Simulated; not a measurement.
# GeTlP2O8, a composed functional: a self-consistent calculation at fixed positions

Program: an electronic-structure code (development build), plane waves with its own PAW datasets. The cell is a known structure type with other elements put in, at an estimated volume. It was generated, and needn't be a real material.

## Input

Lengths are in Å, energies in eV and positions fractional. Keys for the starting density, mixing and convergence are left out.

```yaml
crystal:
  lattice:
    - [3.97649, 2.533352, 0.0]
    - [3.97649, -2.533352, 0.0]
    - [0.665019, 0.0, -7.672158]
  atoms:
    - { symbol: Ge, position: [0.0, 0.0, 0.0] }
    - { symbol: Tl, position: [0.0, 0.0, 0.5] }
    - { symbol: P, position: [0.36962, 0.36962, 0.80495] }
    - { symbol: P, position: [0.63038, 0.63038, 0.19505] }
    - { symbol: O, position: [0.2314, 0.2314, 0.9527] }
    - { symbol: O, position: [0.7686, 0.7686, 0.0473] }
    - { symbol: O, position: [0.3175, 0.3175, 0.6172] }
    - { symbol: O, position: [0.6825, 0.6825, 0.3828] }
    - { symbol: O, position: [0.7288, 0.2294, 0.826] }
    - { symbol: O, position: [0.7706, 0.2712, 0.174] }
    - { symbol: O, position: [0.2712, 0.7706, 0.174] }
    - { symbol: O, position: [0.2294, 0.7288, 0.826] }
kpoints:
  mp_grid: { grid: [4, 4, 3], shift: [0.0, 0.0, 0.5] }
magnetization:
  spin_polarized: false
scf:
  occupations: { method: fermi_dirac }
  lower_state_search: "off"
hamiltonian:
  pseudopotentials: { kind: paw }
  xc: { exchange: { pbe: 0.55, slater: 0.45 }, correlation: lyp }
basis:
  ecutwfc: 420
```

## Result

- Free energy: -21442.4266 eV per cell, -1786.8689 eV per atom (its zero depends on the PAW datasets)
- Energy extrapolated to zero smearing: -21442.3555 eV per cell
- Valence electrons: 85
- k-points at the start of the run: 17
- Spin: not polarised

Electrons near each atom are the smooth valence density's integral over a sphere (radii in Å: Ge 1.40, Tl 1.40, P 1.39, O 0.95). The spheres may overlap, only waves up to 11 Å⁻¹ are summed, and the values aren't ionic charges.

| Atom | Electrons |
|---|---|
| Ge 1 | 14.74 |
| Tl 2 | 10.96 |
| P 3 | 9.73 |
| P 4 | 9.73 |
| O 5 | 5.97 |
| O 6 | 5.97 |
| O 7 | 5.76 |
| O 8 | 5.76 |
| O 9 | 5.92 |
| O 10 | 5.92 |
| O 11 | 5.92 |
| O 12 | 5.92 |

Long-wave Fourier components of the smooth valence density, as its integral over the cell times exp(-iG·r), in electrons:

| h k l | d, Å | Re | Im |
|---|---|---|---|
| 0 0 1 | 7.672 | 17.1 | 0.00 |
| 0 1 0 | 4.269 | 13.4 | 0.00 |
| 1 0 0 | 4.269 | 13.4 | 0.00 |
| 1 1 0 | 3.962 | 22.0 | 0.00 |
| 0 0 2 | 3.836 | 13.2 | 0.00 |
| 0 1 1 | 3.806 | 17.5 | 0.00 |
| 1 0 1 | 3.806 | 17.5 | 0.00 |
| 0 1 -1 | 3.659 | -6.64 | 0.00 |
| 1 0 -1 | 3.659 | -6.64 | 0.00 |
| 1 1 1 | 3.651 | -6.45 | 0.00 |
| 1 1 -1 | 3.402 | 18.6 | 0.00 |
| 0 1 2 | 2.922 | 16.2 | 0.00 |
| 1 0 2 | 2.922 | 16.2 | 0.00 |
| 1 1 2 | 2.883 | 0.77 | 0.00 |

This state isn't known to be the ground state.
